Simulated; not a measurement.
# RuZr, LDA: a self-consistent calculation at fixed positions

Program: an electronic-structure code (development build), plane waves with its own PAW datasets. The cell is a slab in vacuum. It was generated, and needn't be a real material.

## Input

Lengths are in Å, energies in eV and positions fractional. Keys for the starting density, mixing and convergence are left out.

```yaml
crystal:
  lattice:
    - [3.237989, 0.0, 0.0]
    - [0.079068, 4.595637, 0.0]
    - [0.0, 0.0, 14.325523]
  atoms:
    - { symbol: Ru, position: [0.003188, 0.278098, 0.088498], spin: 2, spin_axis: [0.0, 0.0, 1.0] }
    - { symbol: Zr, position: [0.53998, 0.732117, 0.079202] }
kpoints:
  mp_grid: { grid: [6, 4, 1], shift: [0.0, 0.5, 0.0] }
magnetization:
  noncollinear: true
  spin_orbit: false
scf:
  occupations: { method: fermi_dirac }
hamiltonian:
  pseudopotentials: { kind: paw }
  xc: lda
basis:
  ecutwfc: 420
```

## Result

- Free energy: -9831.7131 eV per cell, -4915.8565 eV per atom (its zero depends on the PAW datasets)
- Energy extrapolated to zero smearing: -9831.6517 eV per cell
- Valence electrons: 28
- k-points at the start of the run: 12
- Spin: spinor wavefunctions, with every site's spin moment under 0.01 μB

Electrons near each atom are the smooth valence density's integral over a sphere (radii in Å: Ru 1.40, Zr 1.40). The spheres may overlap, only waves up to 11 Å⁻¹ are summed, and the values aren't ionic charges.

| Atom | Electrons |
|---|---|
| Ru 1 | 14.95 |
| Zr 2 | 9.97 |

Long-wave Fourier components of the smooth valence density, as its integral over the cell times exp(-iG·r), in electrons:

| h k l | d, Å | Re | Im |
|---|---|---|---|
| 0 0 1 | 14.325 | 23.4 | -13.7 |
| 0 0 2 | 7.163 | 12.0 | -21.7 |
| 0 0 3 | 4.775 | -0.56 | -21.7 |
| 0 1 0 | 4.596 | -3.29 | -4.38 |
| 0 1 1 | 4.376 | -5.39 | -1.77 |
| 0 1 -1 | 4.376 | -0.11 | -5.07 |
| 0 1 2 | 3.868 | -5.43 | 1.54 |
| 0 1 -2 | 3.868 | 2.63 | -3.69 |
| 0 0 4 | 3.581 | -9.72 | -15.5 |
| 0 1 3 | 3.311 | -3.53 | 4.10 |
| 0 1 -3 | 3.311 | 3.80 | -1.15 |
| 1 0 0 | 3.237 | 4.27 | 1.38 |
| 1 0 1 | 3.158 | 4.03 | -1.29 |
| 1 0 -1 | 3.158 | 2.75 | 3.67 |

This state isn't known to be the ground state.
